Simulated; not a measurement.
# AlSnIr, a composed functional: a self-consistent calculation at fixed positions

Program: an electronic-structure code (development build), plane waves with its own PAW datasets. The cell is a known structure type with other elements put in, then strained and with its atoms displaced. It was generated, and needn't be a real material.

## Input

Lengths are in Å, energies in eV and positions fractional. Keys for the starting density, mixing and convergence are left out.

```yaml
crystal:
  lattice:
    - [0.15878, 3.107504, 3.083246]
    - [3.155461, 0.1243, 3.117726]
    - [3.196604, 3.183127, 0.083157]
  atoms:
    - { symbol: Al, position: [0.033538, 0.977594, 0.077644] }
    - { symbol: Sn, position: [0.322777, 0.227888, 0.171911] }
    - { symbol: Ir, position: [0.550731, 0.477035, 0.46492] }
kpoints:
  mp_grid: { grid: [5, 5, 5], shift: [0.0, 0.5, 0.0] }
magnetization:
  spin_polarized: false
scf:
  occupations: { method: fermi_dirac }
  lower_state_search: "off"
hamiltonian:
  pseudopotentials: { kind: paw }
  xc: { exchange: b88, correlation: pbe }
basis:
  ecutwfc: 420
```

## Result

- Free energy: -18557.6286 eV per cell, -6185.8762 eV per atom (its zero depends on the PAW datasets)
- Energy extrapolated to zero smearing: -18557.5984 eV per cell
- Valence electrons: 34
- k-points at the start of the run: 63
- Spin: not polarised

Electrons near each atom are the smooth valence density's integral over a sphere (radii in Å: Al 1.40, Sn 1.40, Ir 1.40). The spheres may overlap, only waves up to 11 Å⁻¹ are summed, and the values aren't ionic charges.

| Atom | Electrons |
|---|---|
| Al 1 | 2.22 |
| Sn 2 | 12.74 |
| Ir 3 | 16.05 |

Long-wave Fourier components of the smooth valence density, as its integral over the cell times exp(-iG·r), in electrons:

| h k l | d, Å | Re | Im |
|---|---|---|---|
| 1 1 1 | 3.696 | -12.7 | 8.30 |
| 0 0 1 | 3.565 | -6.16 | -11.2 |
| 0 1 0 | 3.504 | -9.25 | -10.6 |
| 1 0 0 | 3.452 | -14.0 | -4.73 |
| 0 1 1 | 3.090 | 3.31 | -1.50 |
| 1 0 1 | 3.078 | 2.21 | -1.64 |
| 1 1 0 | 3.057 | 2.62 | 0.80 |
| 1 1 2 | 2.254 | 11.4 | 5.56 |
| 1 2 1 | 2.215 | 12.2 | 3.10 |
| 2 1 1 | 2.184 | 11.8 | -3.33 |
| 0 1 -1 | 2.154 | 11.8 | -2.48 |
| 1 0 -1 | 2.134 | 8.72 | -7.87 |
| 1 -1 0 | 2.114 | 10.1 | -5.89 |
| 1 2 2 | 1.918 | -1.36 | -5.35 |

This state isn't known to be the ground state.
